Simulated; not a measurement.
# Se2Ni, a composed functional: a self-consistent calculation at fixed positions

Program: an electronic-structure code (development build), plane waves with its own PAW datasets. The cell is a known structure type with other elements put in, at an estimated volume. It was generated, and needn't be a real material.

## Input

Lengths are in Å, energies in eV and positions fractional. Keys for the starting density, mixing and convergence are left out.

```yaml
crystal:
  lattice:
    - [1.77324201, 3.07134353, 0.0]
    - [-1.77324201, 3.07134353, 0.0]
    - [0.0, 0.0, 4.86553072]
  atoms:
    - { symbol: Se, position: [0.3333, 0.3334, 0.25] }
    - { symbol: Se, position: [0.6667, 0.6666, 0.75] }
    - { symbol: Ni, position: [0.0, 0.0, 0.0] }
kpoints:
  mp_grid: { grid: [6, 6, 4], shift: [0.0, 0.0, 0.0] }
magnetization:
  spin_polarized: false
scf:
  occupations: { method: fermi_dirac, width: 0.022 }
  lower_state_search: "off"
hamiltonian:
  pseudopotentials: { kind: paw }
  xc: { exchange: { rpbe: 0.42, slater: 0.58 }, correlation: lda }
basis:
  ecutwfc: 420
```

## Result

- Free energy: -16692.5392 eV per cell, -5564.1797 eV per atom (its zero depends on the PAW datasets)
- Energy extrapolated to zero smearing: -16692.5364 eV per cell
- Valence electrons: 50
- k-points at the start of the run: 47
- Spin: not polarised

Electrons near each atom are the smooth valence density's integral over a sphere (radii in Å: Se 1.40, Ni 1.38). The spheres may overlap, only waves up to 11 Å⁻¹ are summed, and the values aren't ionic charges.

| Atom | Electrons |
|---|---|
| Se 1 | 15.08 |
| Se 2 | 15.08 |
| Ni 3 | 18.07 |

Long-wave Fourier components of the smooth valence density, as the integral over the cell of the density times exp(-iG·r), in electrons:

| h k l | d, Å | Re | Im |
|---|---|---|---|
| 0 0 1 | 4.865 | 16.0 | 0.00 |
| 0 1 0 | 3.071 | 2.75 | 0.00 |
| 1 0 0 | 3.071 | 2.77 | 0.00 |
| 1 1 0 | 3.071 | 2.77 | 0.00 |
| 0 1 1 | 2.597 | -4.41 | 0.00 |
| 0 1 -1 | 2.597 | 29.6 | 0.00 |
| 1 0 1 | 2.597 | -4.41 | 0.00 |
| 1 0 -1 | 2.597 | 29.6 | 0.00 |
| 1 1 1 | 2.597 | 29.6 | 0.00 |
| 1 1 -1 | 2.597 | -4.41 | 0.00 |
| 0 0 2 | 2.433 | -6.57 | 0.00 |
| 0 1 2 | 1.907 | 17.5 | 0.00 |
| 0 1 -2 | 1.907 | 17.4 | 0.00 |
| 1 0 2 | 1.907 | 17.5 | 0.00 |

This state isn't known to be the ground state. Spin polarisation was switched off, and a magnetic state may lie much lower.
